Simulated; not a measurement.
# Ge2Pt2Cr2, PBE: a self-consistent calculation at fixed positions

Program: an electronic-structure code (development build), plane waves with its own PAW datasets. The cell is a known structure type with other elements put in, at an estimated volume. It was generated, and needn't be a real material.

## Input

Lengths are in Å, energies in eV and positions fractional. Keys for the starting density, mixing and convergence are left out.

```yaml
crystal:
  lattice:
    - [4.294925, 0.0, 0.0]
    - [-2.147463, 3.719518, 0.0]
    - [0.0, 0.0, 5.400144]
  atoms:
    - { symbol: Ge, position: [0.3333, 0.6667, 0.75] }
    - { symbol: Ge, position: [0.6666, 0.3333, 0.25] }
    - { symbol: Pt, position: [0.3333, 0.6667, 0.25] }
    - { symbol: Pt, position: [0.6666, 0.3333, 0.75] }
    - { symbol: Cr, position: [0.0, 0.0, 0.0] }
    - { symbol: Cr, position: [0.0, 0.0, 0.5] }
kpoints:
  mp_grid: { grid: [5, 5, 4], shift: [0.0, 0.0, 0.0] }
magnetization:
  spin_polarized: false
scf:
  occupations: { method: fermi_dirac }
  lower_state_search: "off"
hamiltonian:
  pseudopotentials: { kind: paw }
  xc: pbe
basis:
  ecutwfc: 420
```

## Result

- Free energy: -40391.6005 eV per cell, -6731.9334 eV per atom (its zero depends on the PAW datasets)
- Energy extrapolated to zero smearing: -40391.4398 eV per cell
- Valence electrons: 92
- k-points at the start of the run: 27
- Spin: not polarised

Electrons near each atom are the smooth valence density's integral over a sphere (radii in Å: Ge 1.40, Pt 1.40, Cr 1.40). The spheres may overlap, only waves up to 11 Å⁻¹ are summed, and the values aren't ionic charges.

| Atom | Electrons |
|---|---|
| Ge 1 | 13.37 |
| Ge 2 | 13.37 |
| Pt 3 | 17.29 |
| Pt 4 | 17.29 |
| Cr 5 | 13.33 |
| Cr 6 | 13.33 |

Long-wave Fourier components of the smooth valence density, as its integral over the cell times exp(-iG·r), in electrons:

| h k l | d, Å | Re | Im |
|---|---|---|---|
| 0 1 0 | 3.720 | -2.30 | 0.00 |
| 1 0 0 | 3.720 | -2.31 | -0.01 |
| 1 -1 0 | 3.720 | -2.31 | -0.01 |
| 0 1 1 | 3.063 | 2.26 | 0.00 |
| 0 1 -1 | 3.063 | -2.26 | 0.00 |
| 1 0 1 | 3.063 | -2.26 | 0.00 |
| 1 0 -1 | 3.063 | 2.26 | 0.00 |
| 1 -1 1 | 3.063 | 2.26 | 0.00 |
| 1 -1 -1 | 3.063 | -2.26 | 0.00 |
| 0 0 2 | 2.700 | -20.3 | 0.00 |
| 0 1 2 | 2.185 | 29.5 | 0.00 |
| 0 1 -2 | 2.185 | 29.5 | 0.00 |
| 1 0 2 | 2.185 | 29.5 | 0.00 |
| 1 0 -2 | 2.185 | 29.5 | 0.00 |

This state isn't known to be the ground state.
